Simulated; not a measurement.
# Co2O4, r2SCAN: a self-consistent calculation at fixed positions

Program: an electronic-structure code (development build), plane waves with its own PAW datasets. The cell is a known structure type with other elements put in, at an estimated volume. It was generated, and needn't be a real material.

## Input

Lengths are in Å, energies in eV and positions fractional. Keys for the starting density, mixing and convergence are left out.

```yaml
crystal:
  lattice:
    - [4.5430623, 0.0, 0.0]
    - [0.0, 4.5430623, 0.0]
    - [0.0, 0.0, 2.98638962]
  atoms:
    - { symbol: Co, position: [0.0, 0.0, 0.0], spin: 5.0 }
    - { symbol: Co, position: [0.5, 0.5, 0.5], spin: 5.0 }
    - { symbol: O, position: [0.304, 0.304, 0.0] }
    - { symbol: O, position: [0.696, 0.696, 0.0] }
    - { symbol: O, position: [0.804, 0.196, 0.5] }
    - { symbol: O, position: [0.196, 0.804, 0.5] }
kpoints:
  mp_grid: { grid: [4, 4, 6], shift: [0.5, 0.5, 0.5] }
magnetization:
  spin_polarized: true
scf:
  occupations: { method: fermi_dirac }
hamiltonian:
  pseudopotentials: { kind: paw }
  xc: r2scan
basis:
  ecutwfc: 500
```

## Result

- Free energy: -12532.4814 eV per cell, -2088.7469 eV per atom (its zero depends on the PAW datasets)
- Energy extrapolated to zero smearing: -12532.4359 eV per cell
- Valence electrons: 58
- k-points at the start of the run: 9
- Spin: collinear
- Total spin moment of the cell: about 2.8 μB

Electrons near each atom are the smooth valence density's integral over a sphere (radii in Å: Co 1.39, O 0.95). The spheres may overlap, only waves up to 11 Å⁻¹ are summed, and the values aren't ionic charges. The spin moments are the program's own, from other spheres that don't overlap.

| Atom | Electrons | Spin moment, μB |
|---|---|---|
| Co 1 | 17.26 | 0.99 |
| Co 2 | 17.26 | 0.99 |
| O 3 | 5.57 | 0.18 |
| O 4 | 5.57 | 0.18 |
| O 5 | 5.57 | 0.18 |
| O 6 | 5.57 | 0.18 |

Long-wave Fourier components of the smooth valence density, as the integral over the cell of the density times exp(-iG·r), in electrons:

| h k l | d, Å | Re | Im |
|---|---|---|---|
| 1 1 0 | 3.212 | 27.4 | 0.00 |
| 1 -1 0 | 3.212 | 27.4 | 0.00 |
| 0 1 1 | 2.495 | 17.2 | 0.00 |
| 0 1 -1 | 2.495 | 17.2 | 0.00 |
| 1 0 1 | 2.495 | 17.2 | 0.00 |
| 1 0 -1 | 2.495 | 17.2 | 0.00 |
| 0 2 0 | 2.272 | 10.3 | 0.00 |
| 2 0 0 | 2.272 | 10.3 | 0.00 |
| 1 1 1 | 2.187 | -11.8 | 0.00 |
| 1 1 -1 | 2.187 | -11.8 | 0.00 |
| 1 -1 1 | 2.187 | 11.8 | 0.00 |
| 1 -1 -1 | 2.187 | 11.8 | 0.00 |
| 1 2 0 | 2.032 | 7.23 | 0.00 |
| 1 -2 0 | 2.032 | -7.23 | 0.00 |

This state isn't known to be the ground state.
